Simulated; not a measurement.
# Ru2Ge2Th, PBE: a self-consistent calculation at fixed positions

Program: an electronic-structure code (development build), plane waves with its own PAW datasets. The cell is a known structure type with other elements put in, then strained and with its atoms displaced. It was generated, and needn't be a real material.

## Input

Lengths are in Å, energies in eV and positions fractional. Keys for the starting density, mixing and convergence are left out.

```yaml
crystal:
  lattice:
    - [0.021103, 4.315953, -0.016819]
    - [4.336619, 0.021103, 0.046877]
    - [2.124387, 2.188074, -5.019722]
  atoms:
    - { symbol: Ru, position: [0.752767, 0.234844, 0.491537] }
    - { symbol: Ru, position: [0.231522, 0.761375, 0.53422] }
    - { symbol: Ge, position: [0.395657, 0.414871, 0.208265] }
    - { symbol: Ge, position: [0.660794, 0.618215, 0.79422] }
    - { symbol: Th, position: [0.982869, 0.987961, 0.98424] }
kpoints:
  mp_grid: { grid: [5, 5, 4], shift: [0.5, 0.0, 0.5] }
magnetization:
  spin_polarized: false
scf:
  occupations: { method: fermi_dirac }
  lower_state_search: "off"
hamiltonian:
  pseudopotentials: { kind: paw }
  xc: pbe
basis:
  ecutwfc: 420
```

## Result

- Free energy: -33582.0702 eV per cell, -6716.4140 eV per atom (its zero depends on the PAW datasets)
- Energy extrapolated to zero smearing: -33582.0041 eV per cell
- Valence electrons: 72
- k-points at the start of the run: 50
- Spin: not polarised

Electrons near each atom are the smooth valence density's integral over a sphere (radii in Å: Ru 1.40, Ge 1.40, Th 1.40). The spheres may overlap, only waves up to 11 Å⁻¹ are summed, and the values aren't ionic charges.

| Atom | Electrons |
|---|---|
| Ru 1 | 15.11 |
| Ru 2 | 15.15 |
| Ge 3 | 13.48 |
| Ge 4 | 13.72 |
| Th 5 | 8.57 |

Long-wave Fourier components of the smooth valence density, as the integral over the cell of the density times exp(-iG·r), in electrons:

| h k l | d, Å | Re | Im |
|---|---|---|---|
| 0 0 1 | 5.034 | -12.1 | 2.87 |
| 0 1 0 | 4.014 | -9.72 | 2.36 |
| 1 0 1 | 3.978 | -12.0 | 4.88 |
| 1 0 0 | 3.955 | -7.07 | 3.37 |
| 0 1 1 | 3.951 | -16.6 | 3.38 |
| 1 1 1 | 3.074 | 2.79 | -4.02 |
| 1 -1 0 | 3.044 | 3.64 | -2.04 |
| 0 1 -1 | 2.682 | 10.3 | -0.62 |
| 1 0 2 | 2.659 | 2.69 | 0.60 |
| 1 0 -1 | 2.639 | 8.77 | -2.04 |
| 1 1 0 | 2.635 | 21.3 | 1.10 |
| 1 -1 1 | 2.629 | 27.6 | -1.01 |
| 0 1 2 | 2.626 | 15.1 | -0.92 |
| 1 1 2 | 2.612 | 25.7 | -2.83 |

This state isn't known to be the ground state.
